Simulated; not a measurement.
# Li4Be2Sb2F8, r2SCAN: a self-consistent calculation at fixed positions

Program: an electronic-structure code (development build), plane waves with its own PAW datasets. The cell is a known structure type with other elements put in, at an estimated volume. It was generated, and needn't be a real material.

## Input

Lengths are in Å, energies in eV and positions fractional. Keys for the starting density, mixing and convergence are left out.

```yaml
crystal:
  lattice:
    - [5.090911, 0.0, 0.0]
    - [0.0, 5.384618, 0.0]
    - [-0.03841, 0.0, 6.668115]
  atoms:
    - { symbol: Li, position: [0.0, 0.162, 0.56] }
    - { symbol: Li, position: [0.5, 0.838, 0.06] }
    - { symbol: Li, position: [0.5, 0.325, 0.735] }
    - { symbol: Li, position: [0.0, 0.675, 0.235] }
    - { symbol: Be, position: [0.52, 0.33, 0.245] }
    - { symbol: Be, position: [0.02, 0.67, 0.745] }
    - { symbol: Sb, position: [0.0, 0.17, 0.0] }
    - { symbol: Sb, position: [0.5, 0.83, 0.5] }
    - { symbol: F, position: [0.355, 0.16, 0.05] }
    - { symbol: F, position: [0.855, 0.84, 0.55] }
    - { symbol: F, position: [0.42, 0.15, 0.455] }
    - { symbol: F, position: [0.92, 0.85, 0.955] }
    - { symbol: F, position: [0.42, 0.65, 0.235] }
    - { symbol: F, position: [0.92, 0.35, 0.735] }
    - { symbol: F, position: [0.845, 0.345, 0.205] }
    - { symbol: F, position: [0.345, 0.655, 0.705] }
kpoints:
  mp_grid: { grid: [4, 4, 3], shift: [0.0, 0.5, 0.0] }
magnetization:
  spin_polarized: false
scf:
  occupations: { method: gaussian, width: 0.0531 }
  lower_state_search: "off"
hamiltonian:
  pseudopotentials: { kind: paw }
  xc: r2scan
basis:
  ecutwfc: 500
```

## Result

- Free energy: -20473.6545 eV per cell, -1279.6034 eV per atom (its zero depends on the PAW datasets)
- Energy extrapolated to zero smearing: -20473.6505 eV per cell
- Valence electrons: 102
- k-points at the start of the run: 14
- Spin: not polarised

Electrons near each atom are the smooth valence density's integral over a sphere (radii in Å: Li 1.40, Be 1.31, Sb 1.40, F 0.96). The spheres may overlap, only waves up to 11 Å⁻¹ are summed, and the values aren't ionic charges.

| Atom | Electrons |
|---|---|
| Li 1 | 4.35 |
| Li 2 | 4.35 |
| Li 3 | 2.95 |
| Li 4 | 2.95 |
| Be 5 | 2.78 |
| Be 6 | 2.78 |
| Sb 7 | 14.42 |
| Sb 8 | 14.42 |
| F 9 | 6.89 |
| F 10 | 6.89 |
| F 11 | 6.91 |
| F 12 | 6.91 |
| F 13 | 6.86 |
| F 14 | 6.86 |
| F 15 | 6.91 |
| F 16 | 6.91 |

Long-wave Fourier components of the smooth valence density, as its integral over the cell times exp(-iG·r), in electrons:

| h k l | d, Å | Re | Im |
|---|---|---|---|
| 0 1 0 | 5.385 | 10.9 | 0.00 |
| 0 1 1 | 4.189 | -1.90 | -17.9 |
| 0 1 -1 | 4.189 | 1.90 | -17.9 |
| 1 0 -1 | 4.058 | 22.5 | -9.43 |
| 1 0 1 | 4.035 | 21.6 | 6.93 |
| 1 1 0 | 3.699 | 0.42 | -16.1 |
| 1 -1 0 | 3.699 | -0.42 | 16.1 |
| 0 0 2 | 3.334 | 14.8 | -12.2 |
| 1 1 -1 | 3.241 | 12.6 | -4.50 |
| 1 -1 -1 | 3.241 | 12.6 | -4.50 |
| 1 1 1 | 3.229 | 4.20 | -0.19 |
| 1 -1 1 | 3.229 | 4.20 | -0.19 |
| 0 1 2 | 2.835 | 31.8 | 3.26 |
| 0 1 -2 | 2.835 | 31.8 | -3.26 |

This state isn't known to be the ground state.
